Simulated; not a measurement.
# SbNiMn, r2SCAN0: a self-consistent calculation at fixed positions

Program: an electronic-structure code (development build), plane waves with its own PAW datasets. The cell is a known structure type with other elements put in, then strained and with its atoms displaced. It was generated, and needn't be a real material.

## Input

Lengths are in Å, energies in eV and positions fractional. Keys for the starting density, mixing and convergence are left out.

```yaml
crystal:
  lattice:
    - [0.158097, 3.132117, 3.21861]
    - [3.199097, 0.16761, 3.209097]
    - [3.184657, 3.108163, 0.18205]
  atoms:
    - { symbol: Sb, position: [0.96484, 0.010386, 0.986806] }
    - { symbol: Ni, position: [0.237653, 0.26898, 0.216492], spin: 2.0 }
    - { symbol: Mn, position: [0.480519, 0.551578, 0.469317], spin: -4.5 }
kpoints:
  mp_grid: { grid: [3, 3, 3], shift: [0, 0, 0] }
magnetization:
  spin_polarized: true
scf:
  occupations: { method: fermi_dirac }
hamiltonian:
  pseudopotentials: { kind: paw }
  xc: r2scan0
basis:
  ecutwfc: 500
```

## Result

The hybrid ran on the mesh above. Its free energy and density were then corrected to a 5×5×5 mesh, by adding the change that an r2SCAN run showed between the two meshes.

- Free energy: -16245.0481 eV per cell, -5415.0160 eV per atom (its zero depends on the PAW datasets)
- Valence electrons: 48
- k-points at the start of the run: 14
- Spin: collinear
- Total spin moment of the cell: about -4.4 μB

Electrons near each atom are the smooth valence density's integral over a sphere (radii in Å: Sb 1.40, Ni 1.38, Mn 1.40). The spheres may overlap, only waves up to 11 Å⁻¹ are summed, and the values aren't ionic charges. The spin moments are the program's own, from other spheres that don't overlap.

| Atom | Electrons | Spin moment, μB |
|---|---|---|
| Sb 1 | 13.16 | 0.06 |
| Ni 2 | 17.82 | -0.16 |
| Mn 3 | 13.91 | -4.34 |

Long-wave Fourier components of the smooth valence density, as its integral over the cell times exp(-iG·r), in electrons:

| h k l | d, Å | Re | Im |
|---|---|---|---|
| 1 1 1 | 3.763 | -3.93 | 17.4 |
| 1 0 0 | 3.518 | -0.24 | -13.8 |
| 0 1 0 | 3.499 | -2.39 | -11.6 |
| 0 0 1 | 3.482 | 2.01 | -15.6 |
| 1 1 0 | 3.115 | 5.36 | -0.12 |
| 0 1 1 | 3.107 | 5.63 | -2.52 |
| 1 0 1 | 3.030 | 5.13 | 1.95 |
| 1 2 1 | 2.261 | 26.1 | -1.05 |
| 2 1 1 | 2.240 | 25.4 | 6.68 |
| 1 1 2 | 2.219 | 25.0 | 7.82 |
| 1 0 -1 | 2.143 | 25.3 | -1.18 |
| 1 -1 0 | 2.123 | 24.0 | 7.36 |
| 0 1 -1 | 2.109 | 23.4 | -8.39 |
| 2 2 1 | 1.943 | -0.70 | -6.45 |

This state isn't known to be the ground state.
